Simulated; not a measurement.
# Bi6Ti2Ni2, a composed functional: a self-consistent calculation at fixed positions

Program: an electronic-structure code (development build), plane waves with its own PAW datasets. The cell is a known structure type with other elements put in, at an estimated volume. It was generated, and needn't be a real material.

## Input

Lengths are in Å, energies in eV and positions fractional. Keys for the starting density, mixing and convergence are left out.

```yaml
crystal:
  lattice:
    - [3.140206, -6.016879, 0.0]
    - [0.0, 3.82787, -5.604567]
    - [4.194313, 6.016879, 0.0]
  atoms:
    - { symbol: Bi, position: [0.53, 0.785, 0.67] }
    - { symbol: Bi, position: [0.215, 0.075, 0.67] }
    - { symbol: Bi, position: [0.925, 0.47, 0.67] }
    - { symbol: Bi, position: [0.47, 0.215, 0.33] }
    - { symbol: Bi, position: [0.785, 0.925, 0.33] }
    - { symbol: Bi, position: [0.075, 0.53, 0.33] }
    - { symbol: Ti, position: [0.142, 0.858, 0.426] }
    - { symbol: Ti, position: [0.858, 0.142, 0.574] }
    - { symbol: Ni, position: [0.352, 0.648, 0.056] }
    - { symbol: Ni, position: [0.648, 0.352, 0.944] }
kpoints:
  mp_grid: { grid: [3, 3, 3], shift: [0.0, 0.0, 0.5] }
magnetization:
  spin_polarized: false
scf:
  occupations: { method: fermi_dirac, width: 0.0489 }
  lower_state_search: "off"
hamiltonian:
  pseudopotentials: { kind: paw }
  xc: { exchange: r2scan, correlation: pbesol }
basis:
  ecutwfc: 500
```

## Result

- Free energy: -91257.1956 eV per cell, -9125.7196 eV per atom (its zero depends on the PAW datasets)
- Energy extrapolated to zero smearing: -91257.1633 eV per cell
- Valence electrons: 150
- k-points at the start of the run: 6
- Spin: not polarised

Electrons near each atom are the smooth valence density's integral over a sphere (radii in Å: Bi 1.40, Ti 1.40, Ni 1.38). The spheres may overlap, only waves up to 11 Å⁻¹ are summed, and the values aren't ionic charges.

| Atom | Electrons |
|---|---|
| Bi 1 | 13.17 |
| Bi 2 | 13.17 |
| Bi 3 | 13.17 |
| Bi 4 | 13.17 |
| Bi 5 | 13.17 |
| Bi 6 | 13.17 |
| Ti 7 | 11.93 |
| Ti 8 | 11.93 |
| Ni 9 | 17.10 |
| Ni 10 | 17.10 |

Long-wave Fourier components of the smooth valence density, as its integral over the cell times exp(-iG·r), in electrons:

| h k l | d, Å | Re | Im |
|---|---|---|---|
| 0 0 1 | 6.200 | -23.8 | 0.00 |
| 0 1 0 | 5.605 | -3.79 | 0.00 |
| 1 0 0 | 5.605 | -3.79 | 0.00 |
| 1 -1 -1 | 5.605 | -3.79 | 0.00 |
| 1 0 -1 | 4.969 | -21.5 | 0.00 |
| 0 1 1 | 4.969 | -21.5 | 0.00 |
| 1 -1 0 | 4.969 | -21.5 | 0.00 |
| 1 0 1 | 3.647 | -35.9 | 0.00 |
| 0 1 -1 | 3.647 | -35.9 | 0.00 |
| 1 -1 -2 | 3.647 | -35.9 | 0.00 |
| 2 -1 -1 | 3.393 | 19.2 | 0.00 |
| 1 1 0 | 3.393 | 19.2 | 0.00 |
| 1 -2 -1 | 3.393 | 19.2 | 0.00 |
| 1 0 -2 | 3.143 | 1.80 | 0.00 |

This state isn't known to be the ground state.
